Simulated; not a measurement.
# NiF4Y2, PBEsol with spin-orbit coupling: a self-consistent calculation at fixed positions

Program: an electronic-structure code (development build), plane waves with its own PAW datasets. The cell is a known structure type with other elements put in, at an estimated volume. It was generated, and needn't be a real material.

## Input

Lengths are in Å, energies in eV and positions fractional. Keys for the starting density, mixing and convergence are left out.

```yaml
crystal:
  lattice:
    - [0.0, 3.76278072, 0.0]
    - [3.76278072, 0.0, 0.0]
    - [1.88139086, 1.88139086, -6.14105441]
  atoms:
    - { symbol: Ni, position: [0.0, 0.0, 0.0], spin: 2, spin_axis: [0.28111, 0.28111, -0.91758] }
    - { symbol: F, position: [0.151, 0.151, 0.698] }
    - { symbol: F, position: [0.849, 0.849, 0.302] }
    - { symbol: "Y", position: [0.352, 0.352, 0.296] }
    - { symbol: "Y", position: [0.648, 0.648, 0.704] }
    - { symbol: F, position: [0.0, 0.5, 0.0] }
    - { symbol: F, position: [0.5, 0.0, 0.0] }
kpoints:
  mp_grid: { grid: [5, 5, 3], shift: [0.5, 0.5, 0.5] }
magnetization:
  noncollinear: true
  spin_orbit: true
scf:
  occupations: { method: fermi_dirac }
hamiltonian:
  pseudopotentials: { kind: paw_fr }
  xc: pbesol
basis:
  ecutwfc: 420
```

## Result

- Free energy: -16599.4175 eV per cell, -2371.3454 eV per atom (its zero depends on the PAW datasets)
- Energy extrapolated to zero smearing: -16599.3434 eV per cell
- Valence electrons: 68
- k-points at the start of the run: 24
- Spin: spinor wavefunctions
- Total spin moment of the cell: about (0.5, 0.5, -1.6) μB

Electrons near each atom are the smooth valence density's integral over a sphere (radii in Å: Ni 1.38, F 0.96, Y 1.40). The spheres may overlap, only waves up to 11 Å⁻¹ are summed, and the values aren't ionic charges. The spin moments are the program's own, under a smooth weight round each atom that overlaps its neighbours', so an atom can show some of a neighbour's spin and they needn't add up to the total.

| Atom | Electrons | Spin moment (x, y, z), μB |
|---|---|---|
| Ni 1 | 19.26 | 0.28, 0.28, -0.94 |
| F 2 | 6.74 | 0.04, 0.04, -0.13 |
| F 3 | 6.74 | 0.04, 0.04, -0.13 |
| Y 4 | 8.86 | 0.02, 0.02, -0.08 |
| Y 5 | 8.86 | 0.02, 0.02, -0.08 |
| F 6 | 6.80 | 0.04, 0.04, -0.14 |
| F 7 | 6.80 | 0.04, 0.04, -0.14 |

Long-wave Fourier components of the smooth valence density, as its integral over the cell times exp(-iG·r), in electrons:

| h k l | d, Å | Re | Im |
|---|---|---|---|
| 0 0 1 | 6.141 | 20.3 | 0.00 |
| 0 1 1 | 3.598 | 14.0 | 0.00 |
| 1 0 1 | 3.598 | 14.0 | 0.00 |
| 0 1 0 | 3.598 | 14.0 | 0.00 |
| 1 0 0 | 3.598 | 14.0 | 0.00 |
| 0 0 2 | 3.071 | 7.27 | 0.00 |
| 0 1 2 | 2.770 | 12.2 | 0.00 |
| 1 0 2 | 2.770 | 12.2 | 0.00 |
| 0 1 -1 | 2.770 | 12.2 | 0.00 |
| 1 0 -1 | 2.770 | 12.2 | 0.00 |
| 1 -1 0 | 2.661 | 21.7 | 0.00 |
| 1 1 1 | 2.661 | 21.7 | 0.00 |
| 1 1 2 | 2.441 | -2.46 | 0.00 |
| 1 -1 1 | 2.441 | -2.46 | 0.00 |

This state isn't known to be the ground state.
